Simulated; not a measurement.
# O9Cr3Ce3, PBE: a self-consistent calculation at fixed positions

Program: an electronic-structure code (development build), plane waves with its own PAW datasets. The cell is a slab in vacuum. It was generated, and needn't be a real material.

## Input

Lengths are in Å, energies in eV and positions fractional. Keys for the starting density, mixing and convergence are left out.

```yaml
crystal:
  lattice:
    - [3.930778, 0.0, 0.0]
    - [0.10096, 3.872513, 0.0]
    - [0.0, 0.0, 21.632066]
  atoms:
    - { symbol: O, position: [0.518399, 0.96532, 0.139286] }
    - { symbol: O, position: [0.48219, 0.965254, 0.314908] }
    - { symbol: O, position: [0.534623, 0.944847, 0.502784] }
    - { symbol: O, position: [0.54319, 0.500533, 0.045029] }
    - { symbol: O, position: [0.450593, 0.526424, 0.242573] }
    - { symbol: O, position: [0.462178, 0.439648, 0.408355] }
    - { symbol: O, position: [0.984576, 0.46094, 0.136307] }
    - { symbol: O, position: [0.000977, 0.494045, 0.325405] }
    - { symbol: O, position: [0.034028, 0.464344, 0.498623] }
    - { symbol: Cr, position: [0.488014, 0.529467, 0.133699] }
    - { symbol: Cr, position: [0.461016, 0.475101, 0.319694] }
    - { symbol: Cr, position: [0.4581, 0.444914, 0.503843] }
    - { symbol: Ce, position: [0.961418, 0.965299, 0.041992] }
    - { symbol: Ce, position: [0.017884, 0.011765, 0.222462] }
    - { symbol: Ce, position: [0.00496, 0.949776, 0.404479] }
kpoints:
  mp_grid: { grid: [5, 5, 1], shift: [0.5, 0.0, 0.0] }
magnetization:
  spin_polarized: false
scf:
  occupations: { method: fermi_dirac }
  lower_state_search: "off"
hamiltonian:
  pseudopotentials: { kind: paw }
  xc: pbe
basis:
  ecutwfc: 420
```

## Result

- Free energy: -34975.7223 eV per cell, -2331.7148 eV per atom (its zero depends on the PAW datasets)
- Energy extrapolated to zero smearing: -34975.1466 eV per cell
- Valence electrons: 132
- k-points at the start of the run: 13
- Spin: not polarised

Electrons near each atom are the smooth valence density's integral over a sphere (radii in Å: O 0.95, Cr 1.40, Ce 1.40). The spheres may overlap, only waves up to 11 Å⁻¹ are summed, and the values aren't ionic charges.

| Atom | Electrons |
|---|---|
| O 1 | 5.76 |
| O 2 | 5.70 |
| O 3 | 5.60 |
| O 4 | 5.61 |
| O 5 | 5.77 |
| O 6 | 5.67 |
| O 7 | 5.68 |
| O 8 | 5.73 |
| O 9 | 5.69 |
| Cr 10 | 14.61 |
| Cr 11 | 15.31 |
| Cr 12 | 14.32 |
| Ce 13 | 9.26 |
| Ce 14 | 9.25 |
| Ce 15 | 9.21 |

Long-wave Fourier components of the smooth valence density, as its integral over the cell times exp(-iG·r), in electrons:

| h k l | d, Å | Re | Im |
|---|---|---|---|
| 0 0 1 | 21.632 | -15.2 | -74.5 |
| 0 0 2 | 10.816 | 10.4 | -3.75 |
| 0 0 3 | 7.211 | -12.9 | -18.7 |
| 0 0 4 | 5.408 | 5.01 | -14.1 |
| 0 0 5 | 4.326 | -27.0 | 9.24 |
| 1 0 0 | 3.929 | -26.8 | -6.49 |
| 0 1 0 | 3.873 | -27.2 | 0.04 |
| 1 0 1 | 3.866 | 3.27 | 22.4 |
| 1 0 -1 | 3.866 | 13.1 | -6.36 |
| 0 1 1 | 3.812 | 10.1 | 20.5 |
| 0 1 -1 | 3.812 | 6.97 | -9.00 |
| 1 0 2 | 3.693 | 3.51 | 6.15 |
| 1 0 -2 | 3.693 | -6.44 | 0.49 |
| 0 1 2 | 3.646 | 0.33 | -0.86 |

This state isn't known to be the ground state.
